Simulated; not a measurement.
# Gd4Sb3, a composed functional: a self-consistent calculation at fixed positions

Program: an electronic-structure code (development build), plane waves with its own PAW datasets. The cell is a crystal's, with a point defect. It was generated, and needn't be a real material.

## Input

Lengths are in Å, energies in eV and positions fractional. Keys for the starting density, mixing and convergence are left out.

```yaml
crystal:
  lattice:
    - [-3.1125, 3.189699, 6.252826]
    - [3.129491, -3.145937, 6.239441]
    - [3.068248, 3.11507, 0.015188]
  atoms:
    - { symbol: Gd, position: [0.000984, 0.004416, 0.016393] }
    - { symbol: Gd, position: [0.005422, 0.485892, 0.501051] }
    - { symbol: Gd, position: [0.513144, 0.995404, 0.511895] }
    - { symbol: Gd, position: [0.496853, 0.464413, 0.024961] }
    - { symbol: Sb, position: [0.257945, 0.258251, 0.05205] }
    - { symbol: Sb, position: [0.241196, 0.754674, 0.46137] }
    - { symbol: Sb, position: [0.772089, 0.755557, 0.986879] }
kpoints:
  mp_grid: { grid: [3, 3, 4], shift: [0.5, 0.0, 0.0] }
magnetization:
  spin_polarized: false
scf:
  occupations: { method: fermi_dirac, width: 0.0113 }
  lower_state_search: "off"
hamiltonian:
  pseudopotentials: { kind: paw }
  xc: { exchange: rpw86, correlation: pbe }
basis:
  ecutwfc: 420
```

## Result

- Free energy: -57164.8958 eV per cell, -8166.4137 eV per atom (its zero depends on the PAW datasets)
- Energy extrapolated to zero smearing: -57164.8905 eV per cell
- Valence electrons: 117
- k-points at the start of the run: 19
- Spin: not polarised

Electrons near each atom are the smooth valence density's integral over a sphere (radii in Å: Gd 1.40, Sb 1.40). The spheres may overlap, only waves up to 11 Å⁻¹ are summed, and the values aren't ionic charges.

| Atom | Electrons |
|---|---|
| Gd 1 | 15.82 |
| Gd 2 | 15.84 |
| Gd 3 | 15.80 |
| Gd 4 | 15.82 |
| Sb 5 | 13.40 |
| Sb 6 | 13.29 |
| Sb 7 | 13.29 |

Long-wave Fourier components of the smooth valence density, as the integral over the cell of the density times exp(-iG·r), in electrons:

| h k l | d, Å | Re | Im |
|---|---|---|---|
| 1 0 0 | 7.255 | 2.01 | -13.4 |
| 0 1 0 | 7.235 | 0.62 | 8.74 |
| 1 1 0 | 6.246 | -13.4 | 7.17 |
| 1 -1 0 | 4.447 | 11.5 | -1.43 |
| 0 0 1 | 4.372 | 11.1 | -7.96 |
| 2 1 0 | 3.775 | -0.47 | -15.8 |
| 1 0 1 | 3.772 | -6.61 | 9.74 |
| 1 2 0 | 3.767 | 0.70 | 6.39 |
| 0 1 -1 | 3.755 | 2.14 | -13.7 |
| 0 1 1 | 3.728 | -2.28 | -10.4 |
| 1 0 -1 | 3.718 | 7.34 | 9.71 |
| 2 0 0 | 3.627 | 17.7 | 0.24 |
| 0 2 0 | 3.617 | 16.1 | 9.80 |
| 1 1 1 | 3.593 | 18.4 | 0.94 |

A later search on this cell and these settings reached a state 6.9 meV per atom lower, so the state above isn't the ground state. Spin polarisation was switched off, and a magnetic state may lie much lower.
